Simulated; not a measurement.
# CaI2, Hartree-Fock: a self-consistent calculation at fixed positions

Program: an electronic-structure code (development build), plane waves with its own PAW datasets. The cell is strained, with displaced atoms. It was generated, and needn't be a real material.

## Input

Lengths are in Å, energies in eV and positions fractional. Keys for the starting density, mixing and convergence are left out.

```yaml
crystal:
  lattice:
    - [2.371603, 3.898726, 0.061376]
    - [-2.201573, 3.800559, -0.001167]
    - [0.097165, 0.054005, 6.905572]
  atoms:
    - { symbol: Ca, position: [0.90295, 0.13726, 0.01766] }
    - { symbol: I, position: [0.364419, 0.34549, 0.231262] }
    - { symbol: I, position: [0.651191, 0.686503, 0.760812] }
kpoints:
  mp_grid: { grid: [3, 3, 2], shift: [0, 0, 0] }
magnetization:
  spin_polarized: false
scf:
  occupations: { method: fermi_dirac }
hamiltonian:
  pseudopotentials: { kind: paw }
  xc: hf
basis:
  ecutwfc: 420
```

## Result

The hybrid ran on the mesh above. Its free energy and density were then corrected to a 5×5×3 mesh, by adding the change that a PBE run showed between the two meshes.

- Free energy: -16704.9668 eV per cell, -5568.3223 eV per atom (its zero depends on the PAW datasets)
- Valence electrons: 44
- k-points at the start of the run: 10
- Spin: not polarised

Electrons near each atom are the smooth valence density's integral over a sphere (radii in Å: Ca 1.40, I 1.40). The spheres may overlap, only waves up to 11 Å⁻¹ are summed, and the values aren't ionic charges.

| Atom | Electrons |
|---|---|
| Ca 1 | 8.45 |
| I 2 | 15.28 |
| I 3 | 15.21 |

Long-wave Fourier components of the smooth valence density, as its integral over the cell times exp(-iG·r), in electrons:

| h k l | d, Å | Re | Im |
|---|---|---|---|
| 0 0 1 | 6.903 | 11.2 | -0.81 |
| 1 0 0 | 4.005 | -10.0 | 4.64 |
| 0 1 0 | 3.856 | -7.39 | -3.87 |
| 1 1 0 | 3.847 | -3.06 | -0.21 |
| 1 0 1 | 3.513 | -13.9 | 3.52 |
| 0 0 2 | 3.451 | -16.2 | -2.47 |
| 1 0 -1 | 3.418 | 20.7 | 2.81 |
| 0 1 -1 | 3.389 | 22.8 | -6.47 |
| 1 1 1 | 3.381 | 25.2 | -4.61 |
| 0 1 1 | 3.344 | -17.0 | -3.51 |
| 1 1 -1 | 3.339 | -14.8 | 2.81 |
| 1 0 2 | 2.656 | 12.9 | 1.95 |
| 0 1 -2 | 2.592 | 15.1 | -4.52 |
| 1 1 2 | 2.588 | 14.2 | -3.28 |

This state isn't known to be the ground state.
